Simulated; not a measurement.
# Si4Ni2Y2, PBE: a self-consistent calculation at fixed positions

Program: an electronic-structure code (development build), plane waves with its own PAW datasets. The cell is a known structure type with other elements put in, then strained and with its atoms displaced. It was generated, and needn't be a real material.

## Input

Lengths are in Å, energies in eV and positions fractional. Keys for the starting density, mixing and convergence are left out.

```yaml
crystal:
  lattice:
    - [3.94957, -0.037225, -0.091959]
    - [2.020065, -4.809658, 0.017425]
    - [0.147365, 0.08353, -6.356271]
  atoms:
    - { symbol: Si, position: [0.359876, 0.28551, 0.949105] }
    - { symbol: Si, position: [0.635454, 0.712627, 0.443843] }
    - { symbol: Si, position: [0.647894, 0.70746, 0.054815] }
    - { symbol: Si, position: [0.34188, 0.283608, 0.558515] }
    - { symbol: Ni, position: [0.783378, 0.415983, 0.753864] }
    - { symbol: Ni, position: [0.212406, 0.59027, 0.253371] }
    - { symbol: "Y", position: [0.057535, 0.859659, 0.748923] }
    - { symbol: "Y", position: [0.928599, 0.14456, 0.252154] }
kpoints:
  mp_grid: { grid: [5, 4, 3], shift: [0.0, 0.0, 0.5] }
magnetization:
  spin_polarized: false
scf:
  occupations: { method: fermi_dirac }
  lower_state_search: "off"
hamiltonian:
  pseudopotentials: { kind: paw }
  xc: pbe
basis:
  ecutwfc: 420
```

## Result

- Free energy: -21924.7663 eV per cell, -2740.5958 eV per atom (its zero depends on the PAW datasets)
- Energy extrapolated to zero smearing: -21924.6890 eV per cell
- Valence electrons: 74
- k-points at the start of the run: 31
- Spin: not polarised

Electrons near each atom are the smooth valence density's integral over a sphere (radii in Å: Si 1.40, Ni 1.38, Y 1.40). The spheres may overlap, only waves up to 11 Å⁻¹ are summed, and the values aren't ionic charges.

| Atom | Electrons |
|---|---|
| Si 1 | 3.61 |
| Si 2 | 3.61 |
| Si 3 | 3.63 |
| Si 4 | 3.60 |
| Ni 5 | 18.19 |
| Ni 6 | 18.19 |
| Y 7 | 9.14 |
| Y 8 | 9.15 |

Long-wave Fourier components of the smooth valence density, as its integral over the cell times exp(-iG·r), in electrons:

| h k l | d, Å | Re | Im |
|---|---|---|---|
| 0 0 1 | 6.349 | -0.08 | -0.03 |
| 0 1 0 | 4.789 | -19.6 | 0.37 |
| 0 1 -1 | 3.874 | -7.73 | -0.23 |
| 0 1 1 | 3.775 | 7.29 | -0.47 |
| 1 1 0 | 3.674 | 16.7 | 0.11 |
| 1 0 0 | 3.623 | 14.2 | 0.51 |
| 1 1 1 | 3.227 | 20.0 | -0.83 |
| 1 0 1 | 3.221 | -21.8 | 0.63 |
| 0 0 2 | 3.175 | -35.4 | 1.27 |
| 1 1 -1 | 3.135 | -20.0 | -0.06 |
| 1 0 -1 | 3.077 | 21.3 | 0.85 |
| 0 1 -2 | 2.680 | 15.6 | 0.57 |
| 0 1 2 | 2.614 | 15.8 | -1.31 |
| 1 2 0 | 2.506 | -15.4 | 0.64 |

This state isn't known to be the ground state.
